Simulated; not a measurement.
# Pt4Sr2Hg8, a composed functional: a self-consistent calculation at fixed positions

Program: an electronic-structure code (development build), plane waves with its own PAW datasets. The cell is a known structure type with other elements put in, at an estimated volume. It was generated, and needn't be a real material.

## Input

Lengths are in Å, energies in eV and positions fractional. Keys for the starting density, mixing and convergence are left out.

```yaml
crystal:
  lattice:
    - [8.343503, 0.0, 0.0]
    - [0.0, 8.343503, 0.0]
    - [0.0, 0.0, 4.54075]
  atoms:
    - { symbol: Pt, position: [0.27937, 0.27937, 0.0] }
    - { symbol: Pt, position: [0.22063, 0.77937, 0.5] }
    - { symbol: Pt, position: [0.72063, 0.72063, 0.0] }
    - { symbol: Pt, position: [0.77937, 0.22063, 0.5] }
    - { symbol: Sr, position: [0.0, 0.0, 0.0] }
    - { symbol: Sr, position: [0.5, 0.5, 0.5] }
    - { symbol: Hg, position: [0.84397, 0.40724, 0.0] }
    - { symbol: Hg, position: [0.09276, 0.34397, 0.5] }
    - { symbol: Hg, position: [0.15603, 0.59276, 0.0] }
    - { symbol: Hg, position: [0.90724, 0.65603, 0.5] }
    - { symbol: Hg, position: [0.34397, 0.09276, 0.5] }
    - { symbol: Hg, position: [0.59276, 0.15603, 0.0] }
    - { symbol: Hg, position: [0.65603, 0.90724, 0.5] }
    - { symbol: Hg, position: [0.40724, 0.84397, 0.0] }
kpoints:
  mp_grid: { grid: [2, 2, 4], shift: [0.5, 0.5, 0.5] }
magnetization:
  spin_polarized: false
scf:
  occupations: { method: fermi_dirac }
  lower_state_search: "off"
hamiltonian:
  pseudopotentials: { kind: paw }
  xc: { exchange: { b88: 0.55, rpbe: 0.45 }, correlation: pbe }
basis:
  ecutwfc: 420
```

## Result

- Free energy: -168063.6247 eV per cell, -12004.5446 eV per atom (its zero depends on the PAW datasets)
- Energy extrapolated to zero smearing: -168063.5542 eV per cell
- Valence electrons: 252
- k-points at the start of the run: 2
- Spin: not polarised

Electrons near each atom are the smooth valence density's integral over a sphere (radii in Å: Pt 1.40, Sr 1.40, Hg 1.40). The spheres may overlap, only waves up to 11 Å⁻¹ are summed, and the values aren't ionic charges.

| Atom | Electrons |
|---|---|
| Pt 1 | 16.95 |
| Pt 2 | 16.95 |
| Pt 3 | 16.95 |
| Pt 4 | 16.95 |
| Sr 5 | 7.98 |
| Sr 6 | 7.98 |
| Hg 7 | 18.65 |
| Hg 8 | 18.65 |
| Hg 9 | 18.65 |
| Hg 10 | 18.65 |
| Hg 11 | 18.65 |
| Hg 12 | 18.65 |
| Hg 13 | 18.65 |
| Hg 14 | 18.65 |

Long-wave Fourier components of the smooth valence density, as its integral over the cell times exp(-iG·r), in electrons:

| h k l | d, Å | Re | Im |
|---|---|---|---|
| 1 1 0 | 5.900 | -47.4 | 0.00 |
| 1 -1 0 | 5.900 | -47.4 | 0.00 |
| 0 2 0 | 4.172 | -38.1 | 0.00 |
| 2 0 0 | 4.172 | -38.1 | 0.00 |
| 0 1 1 | 3.988 | -14.5 | 0.00 |
| 0 1 -1 | 3.988 | -14.5 | 0.00 |
| 1 0 1 | 3.988 | -14.5 | 0.00 |
| 1 0 -1 | 3.988 | -14.5 | 0.00 |
| 1 2 0 | 3.731 | 3.56 | 0.00 |
| 1 -2 0 | 3.731 | -3.56 | 0.00 |
| 2 1 0 | 3.731 | 3.56 | 0.00 |
| 2 -1 0 | 3.731 | -3.56 | 0.00 |
| 1 1 1 | 3.598 | 3.35 | 0.00 |
| 1 1 -1 | 3.598 | 3.35 | 0.00 |

This state isn't known to be the ground state.
